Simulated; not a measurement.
# TiN2Be2, r2SCAN with spin-orbit coupling: a self-consistent calculation at fixed positions

Program: an electronic-structure code (development build), plane waves with its own PAW datasets. The cell is a known structure type with other elements put in, at an estimated volume. It was generated, and needn't be a real material.

## Input

Lengths are in Å, energies in eV and positions fractional. Keys for the starting density, mixing and convergence are left out.

```yaml
crystal:
  lattice:
    - [1.487723, 2.576807, 0.0]
    - [-1.487723, 2.576807, 0.0]
    - [0.0, 0.0, 5.122685]
  atoms:
    - { symbol: Ti, position: [0.0, 0.0, 0.0], spin: 1, spin_axis: [0.0, 0.0, 1.0] }
    - { symbol: "N", position: [0.33333, 0.33334, 0.2759] }
    - { symbol: "N", position: [0.66667, 0.66666, 0.7241] }
    - { symbol: Be, position: [0.33333, 0.33334, 0.622] }
    - { symbol: Be, position: [0.66667, 0.66666, 0.378] }
kpoints:
  mp_grid: { grid: [7, 7, 4], shift: [0.0, 0.0, 0.5] }
magnetization:
  noncollinear: true
  spin_orbit: true
scf:
  occupations: { method: fermi_dirac, width: 0.1224 }
hamiltonian:
  pseudopotentials: { kind: paw_fr }
  xc: r2scan
basis:
  ecutwfc: 500
```

## Result

- Free energy: -3465.6947 eV per cell, -693.1389 eV per atom (its zero depends on the PAW datasets)
- Energy extrapolated to zero smearing: -3465.6629 eV per cell
- Valence electrons: 26
- k-points at the start of the run: 24
- Spin: spinor wavefunctions, with every site's spin moment under 0.01 μB

Electrons near each atom are the smooth valence density's integral over a sphere (radii in Å: Ti 1.40, N 1.02, Be 1.31). The spheres may overlap, only waves up to 11 Å⁻¹ are summed, and the values aren't ionic charges.

| Atom | Electrons |
|---|---|
| Ti 1 | 11.38 |
| N 2 | 5.15 |
| N 3 | 5.15 |
| Be 4 | 3.51 |
| Be 5 | 3.51 |

Long-wave Fourier components of the smooth valence density, as its integral over the cell times exp(-iG·r), in electrons:

| h k l | d, Å | Re | Im |
|---|---|---|---|
| 0 0 1 | 5.123 | 6.58 | 0.00 |
| 0 1 0 | 2.577 | 3.01 | 0.00 |
| 1 0 0 | 2.577 | 3.01 | 0.00 |
| 1 1 0 | 2.577 | 3.01 | 0.00 |
| 0 0 2 | 2.561 | 0.72 | 0.00 |
| 1 1 1 | 2.302 | 10.6 | 0.00 |
| 1 1 -1 | 2.302 | 2.12 | 0.00 |
| 0 1 1 | 2.302 | 2.12 | 0.00 |
| 0 1 -1 | 2.302 | 10.6 | 0.00 |
| 1 0 1 | 2.302 | 2.12 | 0.00 |
| 1 0 -1 | 2.302 | 10.6 | 0.00 |
| 0 1 2 | 1.817 | 6.82 | 0.00 |
| 0 1 -2 | 1.817 | 4.85 | 0.00 |
| 1 0 2 | 1.817 | 6.82 | 0.00 |

This state isn't known to be the ground state.
